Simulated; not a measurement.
# Pt3BPr, r2SCAN: a self-consistent calculation at fixed positions

Program: an electronic-structure code (development build), plane waves with its own PAW datasets. The cell is strained, with displaced atoms. It was generated, and needn't be a real material.

## Input

Lengths are in Å, energies in eV and positions fractional. Keys for the starting density, mixing and convergence are left out.

```yaml
crystal:
  lattice:
    - [4.063176, 0.017156, -0.026059]
    - [0.017156, 4.134419, -0.031759]
    - [-0.033013, -0.040233, 5.098109]
  atoms:
    - { symbol: Pt, position: [0.055645, 0.503961, 0.494119] }
    - { symbol: Pt, position: [0.503892, 0.014616, 0.480878] }
    - { symbol: B, position: [0.506909, 0.475802, 0.672329] }
    - { symbol: Pr, position: [0.987893, 0.991878, 0.996583], spin: 2.0 }
    - { symbol: Pt, position: [0.542489, 0.490863, 0.062982] }
kpoints:
  mp_grid: { grid: [5, 4, 4], shift: [0.0, 0.0, 0.5] }
magnetization:
  spin_polarized: true
scf:
  occupations: { method: cold, width: 0.0967 }
hamiltonian:
  pseudopotentials: { kind: paw }
  xc: r2scan
basis:
  ecutwfc: 500
```

## Result

- Free energy: -44719.8960 eV per cell, -8943.9792 eV per atom (its zero depends on the PAW datasets)
- Energy extrapolated to zero smearing: -44719.8965 eV per cell
- Valence electrons: 70
- k-points at the start of the run: 40
- Spin: collinear
- Total spin moment of the cell: about 2.1 μB

Electrons near each atom are the smooth valence density's integral over a sphere (radii in Å: Pt 1.40, B 1.15, Pr 1.40). The spheres may overlap, only waves up to 11 Å⁻¹ are summed, and the values aren't ionic charges. The spin moments are the program's own, from other spheres that don't overlap.

| Atom | Electrons | Spin moment, μB |
|---|---|---|
| Pt 1 | 17.13 | -0.01 |
| Pt 2 | 17.09 | -0.01 |
| B 3 | 3.17 | 0.00 |
| Pr 4 | 10.48 | 2.02 |
| Pt 5 | 17.29 | -0.03 |

Long-wave Fourier components of the smooth valence density, as its integral over the cell times exp(-iG·r), in electrons:

| h k l | d, Å | Re | Im |
|---|---|---|---|
| 0 0 1 | 5.097 | -7.73 | -5.89 |
| 0 1 0 | 4.134 | -7.60 | -1.60 |
| 1 0 0 | 4.063 | -7.91 | -0.03 |
| 0 1 -1 | 3.235 | -3.65 | -1.65 |
| 1 0 -1 | 3.197 | -3.93 | 2.98 |
| 0 1 1 | 3.187 | -4.03 | 2.80 |
| 1 0 1 | 3.158 | -2.00 | 10.9 |
| 1 1 0 | 2.910 | -3.39 | 3.78 |
| 1 -1 0 | 2.886 | -3.92 | -0.81 |
| 1 1 -1 | 2.549 | 30.2 | -4.68 |
| 0 0 2 | 2.549 | 28.2 | -4.26 |
| 1 -1 1 | 2.513 | 28.1 | -5.69 |
| 1 -1 -1 | 2.509 | 29.9 | -3.80 |
| 1 1 1 | 2.505 | 28.3 | -6.66 |

This state isn't known to be the ground state. An open f shell has many self-consistent states, and a run often ends in a higher one.
